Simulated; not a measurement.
# GaSc, r2SCAN: a self-consistent calculation at fixed positions

Program: an electronic-structure code (development build), plane waves with its own PAW datasets. The cell is a known structure type with other elements put in, at an estimated volume. It was generated, and needn't be a real material.

## Input

Lengths are in Å, energies in eV and positions fractional. Keys for the starting density, mixing and convergence are left out.

```yaml
crystal:
  lattice:
    - [0.0, 2.69928, 2.69928]
    - [2.69928, 0.0, 2.69928]
    - [2.69928, 2.69928, 0.0]
  atoms:
    - { symbol: Ga, position: [0.5, 0.5, 0.5] }
    - { symbol: Sc, position: [0.0, 0.0, 0.0] }
kpoints:
  mp_grid: { grid: [6, 6, 6], shift: [0.0, 0.0, 0.0] }
magnetization:
  spin_polarized: false
scf:
  occupations: { method: fermi_dirac }
  lower_state_search: "off"
hamiltonian:
  pseudopotentials: { kind: paw }
  xc: r2scan
basis:
  ecutwfc: 500
```

## Result

- Free energy: -5931.3078 eV per cell, -2965.6539 eV per atom (its zero depends on the PAW datasets)
- Energy extrapolated to zero smearing: -5931.2588 eV per cell
- Valence electrons: 24
- k-points at the start of the run: 16
- Spin: not polarised

Electrons near each atom are the smooth valence density's integral over a sphere (radii in Å: Ga 1.40, Sc 1.40). The spheres may overlap, only waves up to 11 Å⁻¹ are summed, and the values aren't ionic charges.

| Atom | Electrons |
|---|---|
| Ga 1 | 12.24 |
| Sc 2 | 9.65 |

Long-wave Fourier components of the smooth valence density, as its integral over the cell times exp(-iG·r), in electrons:

| h k l | d, Å | Re | Im |
|---|---|---|---|
| 0 0 1 | 3.117 | -2.80 | 0.00 |
| 0 1 0 | 3.117 | -2.80 | 0.00 |
| 1 0 0 | 3.117 | -2.80 | 0.00 |
| 1 1 1 | 3.117 | -2.80 | 0.00 |
| 0 1 1 | 2.699 | 14.2 | 0.00 |
| 1 0 1 | 2.699 | 14.2 | 0.00 |
| 1 1 0 | 2.699 | 14.2 | 0.00 |
| 0 1 -1 | 1.909 | 10.5 | 0.00 |
| 1 0 -1 | 1.909 | 10.5 | 0.00 |
| 1 1 2 | 1.909 | 10.5 | 0.00 |
| 1 2 1 | 1.909 | 10.5 | 0.00 |
| 1 -1 0 | 1.909 | 10.5 | 0.00 |
| 2 1 1 | 1.909 | 10.5 | 0.00 |
| 0 1 2 | 1.628 | -2.87 | 0.00 |

This state isn't known to be the ground state.
